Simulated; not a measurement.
# Si4Y2, PBE: a self-consistent calculation at fixed positions

Program: an electronic-structure code (development build), plane waves with its own PAW datasets. The cell is a known structure type with other elements put in, then strained and with its atoms displaced. It was generated, and needn't be a real material.

## Input

Lengths are in Å, energies in eV and positions fractional. Keys for the starting density, mixing and convergence are left out.

```yaml
crystal:
  lattice:
    - [-0.023019, 3.989537, 0.007248]
    - [4.043504, -0.023019, -0.139067]
    - [2.239674, 1.971301, -6.898828]
  atoms:
    - { symbol: Si, position: [0.401192, 0.412732, 0.170968] }
    - { symbol: Si, position: [0.161291, 0.692628, 0.66421] }
    - { symbol: Si, position: [0.353264, 0.849595, 0.330263] }
    - { symbol: Si, position: [0.618649, 0.589493, 0.828294] }
    - { symbol: "Y", position: [0.004254, 0.993654, 0.010976] }
    - { symbol: "Y", position: [0.752572, 0.230686, 0.508372] }
kpoints:
  mp_grid: { grid: [5, 5, 3], shift: [0.0, 0.5, 0.0] }
magnetization:
  spin_polarized: false
scf:
  occupations: { method: fermi_dirac }
  lower_state_search: "off"
hamiltonian:
  pseudopotentials: { kind: paw }
  xc: pbe
basis:
  ecutwfc: 420
```

## Result

- Free energy: -10243.3779 eV per cell, -1707.2296 eV per atom (its zero depends on the PAW datasets)
- Energy extrapolated to zero smearing: -10243.3337 eV per cell
- Valence electrons: 38
- k-points at the start of the run: 38
- Spin: not polarised

Electrons near each atom are the smooth valence density's integral over a sphere (radii in Å: Si 1.40, Y 1.40). The spheres may overlap, only waves up to 11 Å⁻¹ are summed, and the values aren't ionic charges.

| Atom | Electrons |
|---|---|
| Si 1 | 3.75 |
| Si 2 | 3.80 |
| Si 3 | 3.79 |
| Si 4 | 3.77 |
| Y 5 | 8.97 |
| Y 6 | 9.00 |

Long-wave Fourier components of the smooth valence density, as its integral over the cell times exp(-iG·r), in electrons:

| h k l | d, Å | Re | Im |
|---|---|---|---|
| 0 0 1 | 6.821 | -0.17 | -0.21 |
| 0 1 1 | 3.944 | 2.63 | 3.40 |
| 1 0 0 | 3.832 | 3.81 | 3.67 |
| 1 0 1 | 3.826 | 2.84 | -3.75 |
| 0 1 0 | 3.801 | 4.82 | -3.14 |
| 0 0 2 | 3.410 | 8.75 | -1.55 |
| 0 1 2 | 3.126 | 5.65 | -6.15 |
| 1 0 -1 | 3.003 | 5.86 | -5.23 |
| 1 0 2 | 2.994 | 5.53 | 4.13 |
| 0 1 -1 | 2.922 | 4.25 | 5.46 |
| 1 -1 0 | 2.853 | 0.03 | 0.04 |
| 1 1 1 | 2.821 | -0.02 | -0.37 |
| 1 -1 -1 | 2.681 | 10.2 | -0.36 |
| 1 1 2 | 2.650 | 10.6 | -0.73 |

This state isn't known to be the ground state.
